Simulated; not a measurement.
# KF3Co, a composed functional: a self-consistent calculation at fixed positions

Program: an electronic-structure code (development build), plane waves with its own PAW datasets. The cell is strained, with displaced atoms. It was generated, and needn't be a real material.

## Input

Lengths are in Å, energies in eV and positions fractional. Keys for the starting density, mixing and convergence are left out.

```yaml
crystal:
  lattice:
    - [4.160181, 0.040242, 0.024274]
    - [0.040242, 4.173491, -0.024747]
    - [0.024274, -0.024747, 4.167947]
  atoms:
    - { symbol: K, position: [0.011063, 0.005515, 0.986082], spin: 0.0 }
    - { symbol: F, position: [0.006894, 0.492652, 0.50203], spin: 0.0 }
    - { symbol: F, position: [0.492679, 0.008638, 0.459297], spin: 0.0 }
    - { symbol: F, position: [0.492669, 0.4847, 0.995437], spin: 0.0 }
    - { symbol: Co, position: [0.502843, 0.456863, 0.478575], spin: 3.0 }
kpoints:
  mp_grid: { grid: [3, 3, 3], shift: [0, 0, 0] }
magnetization:
  spin_polarized: true
scf:
  occupations: { method: fermi_dirac }
hamiltonian:
  pseudopotentials: { kind: paw }
  xc: { preset: r2scan0, exx: 0.147 }
basis:
  ecutwfc: 500
```

## Result

The hybrid ran on the mesh above. Its free energy and density were then corrected to a 4×4×4 mesh, by adding the change that an r2SCAN run showed between the two meshes.

- Free energy: -9105.8783 eV per cell, -1821.1757 eV per atom (its zero depends on the PAW datasets)
- Valence electrons: 47
- k-points at the start of the run: 14
- Spin: collinear
- Total spin moment of the cell: about 3.0 μB

Electrons near each atom are the smooth valence density's integral over a sphere (radii in Å: K 1.40, F 0.96, Co 1.39). The spheres may overlap, only waves up to 11 Å⁻¹ are summed, and the values aren't ionic charges. The spin moments are the program's own, from other spheres that don't overlap.

| Atom | Electrons | Spin moment, μB |
|---|---|---|
| K 1 | 7.80 | 0.00 |
| F 2 | 6.75 | 0.05 |
| F 3 | 6.77 | 0.06 |
| F 4 | 6.76 | 0.05 |
| Co 5 | 16.33 | 2.57 |

Long-wave Fourier components of the smooth valence density, as its integral over the cell times exp(-iG·r), in electrons:

| h k l | d, Å | Re | Im |
|---|---|---|---|
| 0 1 0 | 4.173 | -13.4 | -5.23 |
| 0 0 1 | 4.168 | -13.6 | -2.66 |
| 1 0 0 | 4.159 | -13.9 | -1.05 |
| 1 1 0 | 2.975 | 11.3 | 3.40 |
| 0 1 -1 | 2.967 | 11.9 | 2.72 |
| 1 0 1 | 2.962 | 11.4 | 3.06 |
| 0 1 1 | 2.931 | 10.9 | 3.53 |
| 1 0 -1 | 2.927 | 11.4 | -3.71 |
| 1 -1 0 | 2.918 | 11.2 | -4.01 |
| 1 1 -1 | 2.421 | 7.19 | -2.71 |
| 1 1 1 | 2.421 | 8.00 | -2.32 |
| 1 -1 1 | 2.409 | 7.13 | 3.00 |
| 1 -1 -1 | 2.372 | 8.00 | 2.58 |
| 0 2 0 | 2.086 | 24.2 | 5.67 |

This state isn't known to be the ground state. A hybrid can settle in a wrong state on a partly filled d or f shell, so these values are doubtful.
